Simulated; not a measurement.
# La2Co4, a composed functional: a self-consistent calculation at fixed positions

Program: an electronic-structure code (development build), plane waves with its own PAW datasets. The cell matches entry 1525161 of the Crystallography Open Database, at 0.980 times its volume per atom.

## Input

Lengths are in Å, energies in eV and positions fractional. Keys for the starting density, mixing and convergence are left out.

```yaml
crystal:
  lattice:
    - [0.0, 3.699862, 3.699862]
    - [3.699862, 0.0, 3.699862]
    - [3.699862, 3.699862, 0.0]
  atoms:
    - { symbol: La, position: [0.0, 0.0, 0.0] }
    - { symbol: La, position: [0.25, 0.25, 0.25] }
    - { symbol: Co, position: [0.625, 0.625, 0.625] }
    - { symbol: Co, position: [0.125, 0.625, 0.625] }
    - { symbol: Co, position: [0.625, 0.625, 0.125] }
    - { symbol: Co, position: [0.625, 0.125, 0.625] }
kpoints:
  mp_grid: { grid: [3, 3, 3], shift: [0, 0, 0] }
magnetization:
  spin_polarized: false
scf:
  occupations: { method: fermi_dirac, width: 0.0266 }
hamiltonian:
  pseudopotentials: { kind: paw }
  xc: { exchange: pbe, correlation: pbe, exx: { coeff: 0.147 } }
basis:
  ecutwfc: 420
```

## Result

The hybrid ran on the mesh above. Its free energy and density were then corrected to a 4×4×4 mesh, by adding the change that a PBE run showed between the two meshes.

- Free energy: -33001.8225 eV per cell, -5500.3037 eV per atom (its zero depends on the PAW datasets)
- Valence electrons: 90
- k-points at the start of the run: 4
- Spin: not polarised

Electrons near each atom are the smooth valence density's integral over a sphere (radii in Å: La 1.40, Co 1.39). The spheres may overlap, only waves up to 11 Å⁻¹ are summed, and the values aren't ionic charges.

| Atom | Electrons |
|---|---|
| La 1 | 8.43 |
| La 2 | 8.43 |
| Co 3 | 16.65 |
| Co 4 | 16.65 |
| Co 5 | 16.65 |
| Co 6 | 16.65 |

Long-wave Fourier components of the smooth valence density, as its integral over the cell times exp(-iG·r), in electrons:

| h k l | d, Å | Re | Im |
|---|---|---|---|
| 0 0 1 | 4.272 | -14.2 | 14.2 |
| 0 1 0 | 4.272 | -14.2 | 14.2 |
| 1 0 0 | 4.272 | -14.2 | 14.2 |
| 1 1 1 | 4.272 | -14.2 | -14.2 |
| 0 1 -1 | 2.616 | 6.01 | 0.00 |
| 1 0 -1 | 2.616 | 6.01 | 0.00 |
| 1 1 2 | 2.616 | 6.01 | 0.00 |
| 1 2 1 | 2.616 | 6.01 | 0.00 |
| 1 -1 0 | 2.616 | 6.01 | 0.00 |
| 2 1 1 | 2.616 | 6.01 | 0.00 |
| 1 1 -1 | 2.231 | 16.8 | -16.8 |
| 1 2 0 | 2.231 | 16.8 | 16.8 |
| 2 1 0 | 2.231 | 16.8 | 16.8 |
| 2 2 1 | 2.231 | 16.8 | -16.8 |

This state isn't known to be the ground state.
